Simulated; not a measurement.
# AuAgTe2, a composed functional: a self-consistent calculation at fixed positions

Program: an electronic-structure code (development build), plane waves with its own PAW datasets. The cell is a known structure type with other elements put in, at an estimated volume. It was generated, and needn't be a real material.

## Input

Lengths are in Å, energies in eV and positions fractional. Keys for the starting density, mixing and convergence are left out.

```yaml
crystal:
  lattice:
    - [4.126574, 0.0, 0.0]
    - [-2.063287, 3.57372, 0.0]
    - [-2.063287, 1.191237, 6.705683]
  atoms:
    - { symbol: Au, position: [0.5, 0.5, 0.5] }
    - { symbol: Ag, position: [0.0, 0.0, 0.0] }
    - { symbol: Te, position: [0.25, 0.75, 0.75] }
    - { symbol: Te, position: [0.75, 0.25, 0.25] }
kpoints:
  mp_grid: { grid: [3, 3, 2], shift: [0, 0, 0] }
magnetization:
  spin_polarized: false
scf:
  occupations: { method: fermi_dirac }
hamiltonian:
  pseudopotentials: { kind: paw }
  xc: { exchange: pbe, correlation: pbe, exx: { coeff: 0.309 } }
basis:
  ecutwfc: 420
```

## Result

The hybrid ran on the mesh above. Its free energy and density were then corrected to a 5×5×3 mesh, by adding the change that a PBE run showed between the two meshes.

- Free energy: -34711.7855 eV per cell, -8677.9464 eV per atom (its zero depends on the PAW datasets)
- Valence electrons: 70
- k-points at the start of the run: 8
- Spin: not polarised

Electrons near each atom are the smooth valence density's integral over a sphere (radii in Å: Au 1.40, Ag 1.40, Te 1.40). The spheres may overlap, only waves up to 11 Å⁻¹ are summed, and the values aren't ionic charges.

| Atom | Electrons |
|---|---|
| Au 1 | 17.78 |
| Ag 2 | 18.04 |
| Te 3 | 14.02 |
| Te 4 | 14.02 |

Long-wave Fourier components of the smooth valence density, as its integral over the cell times exp(-iG·r), in electrons:

| h k l | d, Å | Re | Im |
|---|---|---|---|
| 0 0 1 | 6.706 | 0.23 | 0.00 |
| 1 -1 -1 | 3.519 | 0.72 | 0.00 |
| 0 1 0 | 3.519 | 0.73 | 0.00 |
| 1 0 0 | 3.519 | 0.73 | 0.00 |
| 0 1 1 | 3.368 | 5.95 | 0.00 |
| 1 -1 0 | 3.368 | 5.97 | 0.00 |
| 1 0 -1 | 3.368 | 5.95 | 0.00 |
| 0 0 2 | 3.353 | 5.98 | 0.00 |
| 0 1 -1 | 2.913 | 41.9 | 0.00 |
| 1 0 1 | 2.913 | 41.9 | 0.00 |
| 1 -1 -2 | 2.913 | 41.9 | 0.00 |
| 0 1 2 | 2.672 | 1.05 | 0.00 |
| 1 0 -2 | 2.672 | 1.05 | 0.00 |
| 1 -1 1 | 2.672 | 1.05 | 0.00 |

This state isn't known to be the ground state.
